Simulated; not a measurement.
# Ce3In3Ge3, PBE: a self-consistent calculation at fixed positions

Program: an electronic-structure code (development build), plane waves with its own PAW datasets. The cell is a known structure type with other elements put in, at an estimated volume. It was generated, and needn't be a real material.

## Input

Lengths are in Å, energies in eV and positions fractional. Keys for the starting density, mixing and convergence are left out.

```yaml
crystal:
  lattice:
    - [3.86393766, 6.69253348, 0.0]
    - [-3.86393766, 6.69253348, 0.0]
    - [0.0, 0.0, 4.27251755]
  atoms:
    - { symbol: Ce, position: [0.585, 0.415, 0.5] }
    - { symbol: Ce, position: [0.415, 0.0, 0.5] }
    - { symbol: Ce, position: [0.0, 0.585, 0.5] }
    - { symbol: In, position: [0.0, 0.0, 0.5] }
    - { symbol: In, position: [0.3333, 0.3334, 0.0] }
    - { symbol: In, position: [0.6667, 0.6666, 0.0] }
    - { symbol: Ge, position: [0.245, 0.755, 0.0] }
    - { symbol: Ge, position: [0.755, 0.0, 0.0] }
    - { symbol: Ge, position: [0.0, 0.245, 0.0] }
kpoints:
  mp_grid: { grid: [3, 3, 4], shift: [0.0, 0.0, 0.0] }
magnetization:
  spin_polarized: true
scf:
  occupations: { method: fermi_dirac }
hamiltonian:
  pseudopotentials: { kind: paw }
  xc: pbe
basis:
  ecutwfc: 420
```

## Result

- Free energy: -49407.5211 eV per cell, -5489.7246 eV per atom (its zero depends on the PAW datasets)
- Energy extrapolated to zero smearing: -49407.1830 eV per cell
- Valence electrons: 117
- k-points at the start of the run: 12
- Spin: collinear
- Total spin moment of the cell: about 2.8 μB

Electrons near each atom are the smooth valence density's integral over a sphere (radii in Å: Ce 1.40, In 1.40, Ge 1.40). The spheres may overlap, only waves up to 11 Å⁻¹ are summed, and the values aren't ionic charges. The spin moments are the program's own, from other spheres that don't overlap.

| Atom | Electrons | Spin moment, μB |
|---|---|---|
| Ce 1 | 9.33 | 0.82 |
| Ce 2 | 9.33 | 0.82 |
| Ce 3 | 9.33 | 0.82 |
| In 4 | 11.52 | 0.01 |
| In 5 | 11.64 | 0.01 |
| In 6 | 11.64 | 0.01 |
| Ge 7 | 12.82 | -0.01 |
| Ge 8 | 12.82 | -0.01 |
| Ge 9 | 12.82 | -0.01 |

Long-wave Fourier components of the smooth valence density, as its integral over the cell times exp(-iG·r), in electrons:

| h k l | d, Å | Re | Im |
|---|---|---|---|
| 0 1 0 | 6.692 | 6.57 | 0.00 |
| 1 1 0 | 6.692 | 6.58 | 0.00 |
| 1 0 0 | 6.692 | 6.58 | 0.00 |
| 0 0 1 | 4.272 | 22.4 | 0.00 |
| 1 2 0 | 3.864 | 9.29 | 8.97 |
| 1 -1 0 | 3.864 | 9.29 | 8.97 |
| 2 1 0 | 3.864 | 9.29 | -8.97 |
| 0 1 1 | 3.601 | -1.80 | 0.00 |
| 0 1 -1 | 3.601 | -1.80 | 0.00 |
| 1 0 1 | 3.601 | -1.79 | 0.00 |
| 1 0 -1 | 3.601 | -1.79 | 0.00 |
| 1 1 1 | 3.601 | -1.79 | 0.00 |
| 1 1 -1 | 3.601 | -1.79 | 0.00 |
| 0 2 0 | 3.346 | 0.26 | 0.00 |

This state isn't known to be the ground state. An open f shell has many self-consistent states, and a run often ends in a higher one.
